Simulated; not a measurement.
# Pb2O6Rb4, r2SCAN: a self-consistent calculation at fixed positions

Program: an electronic-structure code (development build), plane waves with its own PAW datasets. The cell matches entry 1527545 of the Crystallography Open Database, at 1.048 times its volume per atom.

## Input

Lengths are in Å, energies in eV and positions fractional. Keys for the starting density, mixing and convergence are left out.

```yaml
crystal:
  lattice:
    - [5.505264, 3.806648, 0.0]
    - [5.505264, -3.806648, 0.0]
    - [0.0, 0.0, -6.106688]
  atoms:
    - { symbol: Pb, position: [0.0924, 0.9076, 0.75] }
    - { symbol: Pb, position: [0.9076, 0.0924, 0.25] }
    - { symbol: O, position: [0.123, 0.123, 0.0] }
    - { symbol: O, position: [0.877, 0.877, 0.5] }
    - { symbol: O, position: [0.877, 0.877, 0.0] }
    - { symbol: O, position: [0.123, 0.123, 0.5] }
    - { symbol: O, position: [0.39, 0.61, 0.81] }
    - { symbol: O, position: [0.61, 0.39, 0.31] }
    - { symbol: Rb, position: [0.4818, 0.1938, 0.75] }
    - { symbol: Rb, position: [0.5182, 0.8062, 0.25] }
    - { symbol: Rb, position: [0.8062, 0.5182, 0.75] }
    - { symbol: Rb, position: [0.1938, 0.4818, 0.25] }
kpoints:
  mp_grid: { grid: [3, 3, 3], shift: [0.0, 0.0, 0.5] }
magnetization:
  spin_polarized: false
scf:
  occupations: { method: fermi_dirac, width: 0.0409 }
  lower_state_search: "off"
hamiltonian:
  pseudopotentials: { kind: paw }
  xc: r2scan
basis:
  ecutwfc: 500
```

## Result

- Free energy: -40364.6884 eV per cell, -3363.7240 eV per atom (its zero depends on the PAW datasets)
- Energy extrapolated to zero smearing: -40364.6884 eV per cell
- Valence electrons: 100
- k-points at the start of the run: 8
- Spin: not polarised

Electrons near each atom are the smooth valence density's integral over a sphere (radii in Å: Pb 1.40, O 0.95, Rb 1.40). The spheres may overlap, only waves up to 11 Å⁻¹ are summed, and the values aren't ionic charges.

| Atom | Electrons |
|---|---|
| Pb 1 | 12.12 |
| Pb 2 | 12.12 |
| O 3 | 5.63 |
| O 4 | 5.63 |
| O 5 | 5.63 |
| O 6 | 5.63 |
| O 7 | 5.49 |
| O 8 | 5.49 |
| Rb 9 | 7.48 |
| Rb 10 | 7.48 |
| Rb 11 | 7.48 |
| Rb 12 | 7.48 |

Long-wave Fourier components of the smooth valence density, as the integral over the cell of the density times exp(-iG·r), in electrons:

| h k l | d, Å | Re | Im |
|---|---|---|---|
| 0 1 0 | 6.262 | 17.6 | 0.00 |
| 1 0 0 | 6.262 | 17.6 | 0.00 |
| 1 1 0 | 5.505 | 21.9 | 0.00 |
| 0 1 1 | 4.372 | -7.54 | 2.63 |
| 0 1 -1 | 4.372 | 7.54 | 2.63 |
| 1 0 1 | 4.372 | 7.54 | -2.63 |
| 1 0 -1 | 4.372 | -7.54 | -2.63 |
| 1 -1 0 | 3.807 | 24.8 | 0.00 |
| 1 2 0 | 3.306 | 4.35 | 0.00 |
| 2 1 0 | 3.306 | 4.35 | 0.00 |
| 1 -1 1 | 3.230 | 23.4 | 3.54 |
| 1 -1 -1 | 3.230 | -23.4 | 3.54 |
| 0 2 0 | 3.131 | 10.2 | 0.00 |
| 2 0 0 | 3.131 | 10.2 | 0.00 |

This state isn't known to be the ground state.
